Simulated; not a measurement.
# Os2B4, revPBE: a self-consistent calculation at fixed positions

Program: an electronic-structure code (development build), plane waves with its own PAW datasets. The cell matches entry 1510803 of the Crystallography Open Database, at 1.026 times its volume per atom.

## Input

Lengths are in Å, energies in eV and positions fractional. Keys for the starting density, mixing and convergence are left out.

```yaml
crystal:
  lattice:
    - [4.724117, 0.0, 0.0]
    - [0.0, 2.896598, 0.0]
    - [0.0, 0.0, 4.131081]
  atoms:
    - { symbol: Os, position: [0.25, 0.25, 0.1535] }
    - { symbol: Os, position: [0.75, 0.75, 0.8465] }
    - { symbol: B, position: [0.058, 0.25, 0.632] }
    - { symbol: B, position: [0.442, 0.25, 0.632] }
    - { symbol: B, position: [0.558, 0.75, 0.368] }
    - { symbol: B, position: [0.942, 0.75, 0.368] }
kpoints:
  mp_grid: { grid: [4, 6, 4], shift: [0.0, 0.5, 0.0] }
magnetization:
  spin_polarized: false
scf:
  occupations: { method: fermi_dirac, width: 0.0356 }
  lower_state_search: "off"
hamiltonian:
  pseudopotentials: { kind: paw }
  xc: revpbe
basis:
  ecutwfc: 420
```

## Result

- Free energy: -23415.8945 eV per cell, -3902.6491 eV per atom (its zero depends on the PAW datasets)
- Energy extrapolated to zero smearing: -23415.8897 eV per cell
- Valence electrons: 44
- k-points at the start of the run: 27
- Spin: not polarised

Electrons near each atom are the smooth valence density's integral over a sphere (radii in Å: Os 1.40, B 1.15). The spheres may overlap, only waves up to 11 Å⁻¹ are summed, and the values aren't ionic charges.

| Atom | Electrons |
|---|---|
| Os 1 | 15.29 |
| Os 2 | 15.29 |
| B 3 | 3.33 |
| B 4 | 3.33 |
| B 5 | 3.33 |
| B 6 | 3.33 |

Long-wave Fourier components of the smooth valence density, as its integral over the cell times exp(-iG·r), in electrons:

| h k l | d, Å | Re | Im |
|---|---|---|---|
| 0 0 1 | 4.131 | 7.91 | 0.00 |
| 1 0 1 | 3.110 | -13.9 | 0.00 |
| 1 0 -1 | 3.110 | 13.9 | 0.00 |
| 1 1 0 | 2.469 | -15.7 | 0.00 |
| 1 -1 0 | 2.469 | 15.7 | 0.00 |
| 0 1 1 | 2.372 | -8.64 | 0.00 |
| 0 1 -1 | 2.372 | 8.64 | 0.00 |
| 2 0 0 | 2.362 | -10.9 | 0.00 |
| 1 1 1 | 2.120 | -5.73 | 0.00 |
| 1 1 -1 | 2.120 | -5.73 | 0.00 |
| 1 -1 1 | 2.120 | 5.73 | 0.00 |
| 1 -1 -1 | 2.120 | 5.73 | 0.00 |
| 0 0 2 | 2.066 | -4.24 | 0.00 |
| 2 0 1 | 2.050 | -7.12 | 0.00 |

This state isn't known to be the ground state.
